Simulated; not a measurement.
# Ca2Al2Sb8O4, a composed functional: a self-consistent calculation at fixed positions

Program: an electronic-structure code (development build), plane waves with its own PAW datasets. The cell is a known structure type with other elements put in, at an estimated volume. It was generated, and needn't be a real material.

## Input

Lengths are in Å, energies in eV and positions fractional. Keys for the starting density, mixing and convergence are left out.

```yaml
crystal:
  lattice:
    - [5.861273, 0.0, 0.0]
    - [-2.772797, 7.589352, 0.0]
    - [-0.701442, -1.956301, 8.014258]
  atoms:
    - { symbol: Ca, position: [0.3562, 0.3876, 0.2225] }
    - { symbol: Ca, position: [0.6438, 0.6124, 0.7775] }
    - { symbol: Al, position: [0.9945, 0.8281, 0.3384] }
    - { symbol: Al, position: [0.0055, 0.1719, 0.6616] }
    - { symbol: Sb, position: [0.2315, 0.6851, 0.2942] }
    - { symbol: Sb, position: [0.7685, 0.3149, 0.7058] }
    - { symbol: Sb, position: [0.1998, 0.0205, 0.208] }
    - { symbol: Sb, position: [0.8002, 0.9795, 0.792] }
    - { symbol: Sb, position: [0.7342, 0.6746, 0.1146] }
    - { symbol: Sb, position: [0.2658, 0.3254, 0.8854] }
    - { symbol: Sb, position: [0.2343, 0.3701, 0.5394] }
    - { symbol: Sb, position: [0.7657, 0.6299, 0.4606] }
    - { symbol: O, position: [0.7835, 0.2524, 0.1499] }
    - { symbol: O, position: [0.2165, 0.7476, 0.8501] }
    - { symbol: O, position: [0.2202, 0.9948, 0.5884] }
    - { symbol: O, position: [0.7798, 0.0052, 0.4116] }
kpoints:
  mp_grid: { grid: [4, 3, 3], shift: [0.0, 0.5, 0.5] }
magnetization:
  spin_polarized: false
scf:
  occupations: { method: fermi_dirac }
  lower_state_search: "off"
hamiltonian:
  pseudopotentials: { kind: paw }
  xc: { exchange: { pbe: 0.57, rpbe: 0.43 }, correlation: lda }
basis:
  ecutwfc: 420
```

## Result

- Free energy: -59428.1205 eV per cell, -3714.2575 eV per atom (its zero depends on the PAW datasets)
- Energy extrapolated to zero smearing: -59427.9344 eV per cell
- Valence electrons: 170
- k-points at the start of the run: 19
- Spin: not polarised

Electrons near each atom are the smooth valence density's integral over a sphere (radii in Å: Ca 1.40, Al 1.40, Sb 1.40, O 0.95). The spheres may overlap, only waves up to 11 Å⁻¹ are summed, and the values aren't ionic charges.

| Atom | Electrons |
|---|---|
| Ca 1 | 8.88 |
| Ca 2 | 8.88 |
| Al 3 | 4.02 |
| Al 4 | 4.02 |
| Sb 5 | 13.38 |
| Sb 6 | 13.38 |
| Sb 7 | 13.23 |
| Sb 8 | 13.23 |
| Sb 9 | 13.44 |
| Sb 10 | 13.44 |
| Sb 11 | 13.40 |
| Sb 12 | 13.40 |
| O 13 | 5.30 |
| O 14 | 5.30 |
| O 15 | 5.46 |
| O 16 | 5.46 |

Long-wave Fourier components of the smooth valence density, as its integral over the cell times exp(-iG·r), in electrons:

| h k l | d, Å | Re | Im |
|---|---|---|---|
| 0 0 1 | 8.014 | -8.76 | 0.00 |
| 0 1 0 | 7.373 | -14.5 | 0.00 |
| 0 1 -1 | 6.209 | -17.5 | 0.00 |
| 1 0 0 | 5.431 | 8.74 | 0.00 |
| 1 -1 0 | 5.429 | 34.3 | 0.00 |
| 1 0 -1 | 4.883 | 13.7 | 0.00 |
| 0 1 1 | 4.880 | 23.9 | 0.00 |
| 1 -1 1 | 4.518 | -11.4 | 0.00 |
| 1 -1 -1 | 4.472 | 19.3 | 0.00 |
| 1 0 1 | 4.189 | -24.3 | 0.00 |
| 0 0 2 | 4.007 | -28.1 | 0.00 |
| 0 1 -2 | 3.934 | 3.36 | 0.00 |
| 1 1 0 | 3.762 | 0.50 | 0.00 |
| 1 1 -1 | 3.761 | 4.11 | 0.00 |

This state isn't known to be the ground state.
